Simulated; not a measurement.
# Mn2Au, r2SCANh: a self-consistent calculation at fixed positions

Program: an electronic-structure code (development build), plane waves with its own PAW datasets. The cell is strained, with displaced atoms. It was generated, and needn't be a real material.

## Input

Lengths are in Å, energies in eV and positions fractional. Keys for the starting density, mixing and convergence are left out.

```yaml
crystal:
  lattice:
    - [-0.000166, 3.302044, 0.001836]
    - [3.301994, -0.000166, 0.002261]
    - [1.648013, 1.648584, -4.236097]
  atoms:
    - { symbol: Mn, position: [0.268338, 0.235842, 0.395868], spin: -4.5 }
    - { symbol: Mn, position: [0.672524, 0.559736, 0.710624], spin: 4.5 }
    - { symbol: Au, position: [0.071949, 0.178067, 0.946537], spin: 0.0 }
kpoints:
  mp_grid: { grid: [4, 4, 3], shift: [0, 0, 0] }
magnetization:
  spin_polarized: true
scf:
  occupations: { method: fermi_dirac }
hamiltonian:
  pseudopotentials: { kind: paw }
  xc: r2scanh
basis:
  ecutwfc: 500
```

## Result

The hybrid ran on the mesh above. Its free energy and density were then corrected to a 6×6×4 mesh, by adding the change that an r2SCAN run showed between the two meshes.

- Free energy: -20966.1984 eV per cell, -6988.7328 eV per atom (its zero depends on the PAW datasets)
- Valence electrons: 49
- k-points at the start of the run: 26
- Spin: collinear
- Total spin moment of the cell: about -0.2 μB

Electrons near each atom are the smooth valence density's integral over a sphere (radii in Å: Mn 1.40, Au 1.40). The spheres may overlap, only waves up to 11 Å⁻¹ are summed, and the values aren't ionic charges. The spin moments are the program's own, from other spheres that don't overlap.

| Atom | Electrons | Spin moment, μB |
|---|---|---|
| Mn 1 | 14.35 | -4.01 |
| Mn 2 | 15.40 | 3.46 |
| Au 3 | 18.60 | 0.14 |

Long-wave Fourier components of the smooth valence density, as its integral over the cell times exp(-iG·r), in electrons:

| h k l | d, Å | Re | Im |
|---|---|---|---|
| 0 0 1 | 4.238 | 1.21 | 9.32 |
| 0 1 0 | 3.078 | -3.65 | -17.4 |
| 1 0 0 | 3.078 | 4.69 | -6.37 |
| 1 0 1 | 3.076 | -1.31 | 0.56 |
| 0 1 1 | 3.075 | 0.07 | -11.2 |
| 1 -1 0 | 2.335 | 22.0 | -1.90 |
| 1 1 1 | 2.335 | 17.9 | -0.25 |
| 0 1 -1 | 2.148 | 9.73 | 5.54 |
| 1 0 -1 | 2.148 | 18.9 | 2.07 |
| 1 0 2 | 2.146 | 21.8 | -5.69 |
| 0 1 2 | 2.145 | 23.0 | -3.80 |
| 0 0 2 | 2.119 | 1.06 | 8.73 |
| 1 1 0 | 2.046 | -6.90 | -14.7 |
| 1 -1 1 | 2.045 | 0.37 | 9.65 |

This state isn't known to be the ground state.
